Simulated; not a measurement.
# Pb2Li2Pd4SrSn2As2, PBE: a self-consistent calculation at fixed positions

Program: an electronic-structure code (development build), plane waves with its own PAW datasets. The cell is a stack of two films. It was generated, and needn't be a real material.

## Input

Lengths are in Å, energies in eV and positions fractional. Keys for the starting density, mixing and convergence are left out.

```yaml
crystal:
  lattice:
    - [4.450914, 0.014941, 0.044027]
    - [2.238396, 3.837562, 0.009609]
    - [0.170537, -0.05548, 17.240619]
  atoms:
    - { symbol: Pb, position: [0.583241, 0.043848, 0.083746] }
    - { symbol: Pb, position: [0.923908, 0.385256, 0.323178] }
    - { symbol: Li, position: [0.335134, 0.637689, 0.211756] }
    - { symbol: Li, position: [0.571313, 0.081221, 0.430744] }
    - { symbol: Pd, position: [0.89883, 0.367487, 0.146299] }
    - { symbol: Pd, position: [0.333704, 0.691422, 0.363489] }
    - { symbol: Pd, position: [0.26964, 0.688741, 0.032012] }
    - { symbol: Pd, position: [0.585497, 0.005319, 0.245578] }
    - { symbol: Sr, position: [0.884124, 0.68234, 0.749918] }
    - { symbol: Sn, position: [0.26179, 0.98015, 0.573565] }
    - { symbol: Sn, position: [0.535166, 0.352771, 0.93147] }
    - { symbol: As, position: [0.293464, 0.02381, 0.861737] }
    - { symbol: As, position: [0.585094, 0.325708, 0.647312] }
kpoints:
  mp_grid: { grid: [5, 5, 1], shift: [0.5, 0.0, 0.5] }
magnetization:
  spin_polarized: false
scf:
  occupations: { method: fermi_dirac }
  lower_state_search: "off"
hamiltonian:
  pseudopotentials: { kind: paw }
  xc: pbe
basis:
  ecutwfc: 420
```

## Result

- Free energy: -77420.2977 eV per cell, -5955.4075 eV per atom (its zero depends on the PAW datasets)
- Energy extrapolated to zero smearing: -77420.2106 eV per cell
- Valence electrons: 174
- k-points at the start of the run: 13
- Spin: not polarised

Electrons near each atom are the smooth valence density's integral over a sphere (radii in Å: Pb 1.40, Li 1.40, Pd 1.40, Sr 1.40, Sn 1.40, As 1.40). The spheres may overlap, only waves up to 11 Å⁻¹ are summed, and the values aren't ionic charges.

| Atom | Electrons |
|---|---|
| Pb 1 | 12.26 |
| Pb 2 | 12.28 |
| Li 3 | 3.08 |
| Li 4 | 2.59 |
| Pd 5 | 17.25 |
| Pd 6 | 17.46 |
| Pd 7 | 17.63 |
| Pd 8 | 17.29 |
| Sr 9 | 8.07 |
| Sn 10 | 12.10 |
| Sn 11 | 12.58 |
| As 12 | 14.10 |
| As 13 | 14.04 |

Long-wave Fourier components of the smooth valence density, as its integral over the cell times exp(-iG·r), in electrons:

| h k l | d, Å | Re | Im |
|---|---|---|---|
| 0 0 1 | 17.238 | 21.7 | -27.4 |
| 0 0 2 | 8.619 | -9.35 | -7.42 |
| 0 0 3 | 5.746 | 21.4 | 9.10 |
| 0 0 4 | 4.309 | -28.4 | -17.0 |
| 1 1 0 | 3.859 | 12.5 | -10.4 |
| 1 0 0 | 3.837 | -31.2 | -11.3 |
| 0 1 0 | 3.830 | 4.22 | -6.43 |
| 1 1 1 | 3.777 | -7.46 | 15.3 |
| 1 0 1 | 3.761 | 5.92 | -2.87 |
| 1 1 -1 | 3.755 | 2.87 | 2.17 |
| 0 1 -1 | 3.744 | -6.59 | -7.90 |
| 0 1 1 | 3.734 | 3.47 | 1.45 |
| 1 0 -1 | 3.729 | -13.4 | 3.44 |
| 1 1 2 | 3.541 | 31.4 | 6.73 |

This state isn't known to be the ground state.
